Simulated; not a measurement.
# S7P2Hg2, r2SCAN: a self-consistent calculation at fixed positions

Program: an electronic-structure code (development build), plane waves with its own PAW datasets. The cell is disordered. It was generated, and needn't be a real material.

## Input

Lengths are in Å, energies in eV and positions fractional. Keys for the starting density, mixing and convergence are left out.

```yaml
crystal:
  lattice:
    - [5.62516, 0.897497, 0.244819]
    - [0.912684, 6.671587, -0.351997]
    - [-0.272254, -0.506727, 7.711231]
  atoms:
    - { symbol: S, position: [0.241473, 0.805854, 0.34422] }
    - { symbol: S, position: [0.547855, 0.454539, 0.086529] }
    - { symbol: S, position: [0.305666, 0.258446, 0.819163] }
    - { symbol: S, position: [0.283144, 0.359032, 0.364886] }
    - { symbol: P, position: [0.66138, 0.027221, 0.551054] }
    - { symbol: P, position: [0.88553, 0.190134, 0.290538] }
    - { symbol: Hg, position: [0.299898, 0.864195, 0.962096] }
    - { symbol: Hg, position: [0.974549, 0.637606, 0.696966] }
    - { symbol: S, position: [0.971262, 0.609325, 0.095722] }
    - { symbol: S, position: [0.495326, 0.593654, 0.61322] }
    - { symbol: S, position: [0.748709, 0.024062, 0.956223] }
kpoints:
  mp_grid: { grid: [4, 3, 3], shift: [0.5, 0.5, 0.0] }
magnetization:
  spin_polarized: false
scf:
  occupations: { method: fermi_dirac }
  lower_state_search: "off"
hamiltonian:
  pseudopotentials: { kind: paw }
  xc: r2scan
basis:
  ecutwfc: 500
```

## Result

- Free energy: -35502.5104 eV per cell, -3227.5009 eV per atom (its zero depends on the PAW datasets)
- Energy extrapolated to zero smearing: -35502.3646 eV per cell
- Valence electrons: 92
- k-points at the start of the run: 18
- Spin: not polarised

Electrons near each atom are the smooth valence density's integral over a sphere (radii in Å: S 1.32, P 1.39, Hg 1.40). The spheres may overlap, only waves up to 11 Å⁻¹ are summed, and the values aren't ionic charges.

| Atom | Electrons |
|---|---|
| S 1 | 4.85 |
| S 2 | 4.83 |
| S 3 | 4.89 |
| S 4 | 4.86 |
| P 5 | 3.69 |
| P 6 | 3.73 |
| Hg 7 | 18.35 |
| Hg 8 | 18.36 |
| S 9 | 4.85 |
| S 10 | 4.92 |
| S 11 | 4.90 |

Long-wave Fourier components of the smooth valence density, as the integral over the cell of the density times exp(-iG·r), in electrons:

| h k l | d, Å | Re | Im |
|---|---|---|---|
| 0 0 1 | 7.671 | 12.5 | 14.6 |
| 0 1 0 | 6.407 | -4.12 | 22.2 |
| 1 0 0 | 5.458 | 5.54 | -15.0 |
| 0 1 -1 | 5.255 | 25.7 | 10.5 |
| 1 1 0 | 4.915 | -0.21 | 5.84 |
| 0 1 1 | 4.638 | -0.89 | 1.77 |
| 1 0 1 | 4.521 | -6.61 | -2.25 |
| 1 0 -1 | 4.377 | -5.44 | -16.6 |
| 1 1 -1 | 4.268 | 15.6 | 1.94 |
| 1 1 1 | 4.020 | 1.52 | -25.7 |
| 0 0 2 | 3.835 | 3.66 | -1.18 |
| 1 -1 0 | 3.665 | -17.0 | -13.9 |
| 0 1 -2 | 3.491 | 8.51 | -13.2 |
| 1 -1 1 | 3.437 | 1.15 | -10.9 |

This state isn't known to be the ground state.
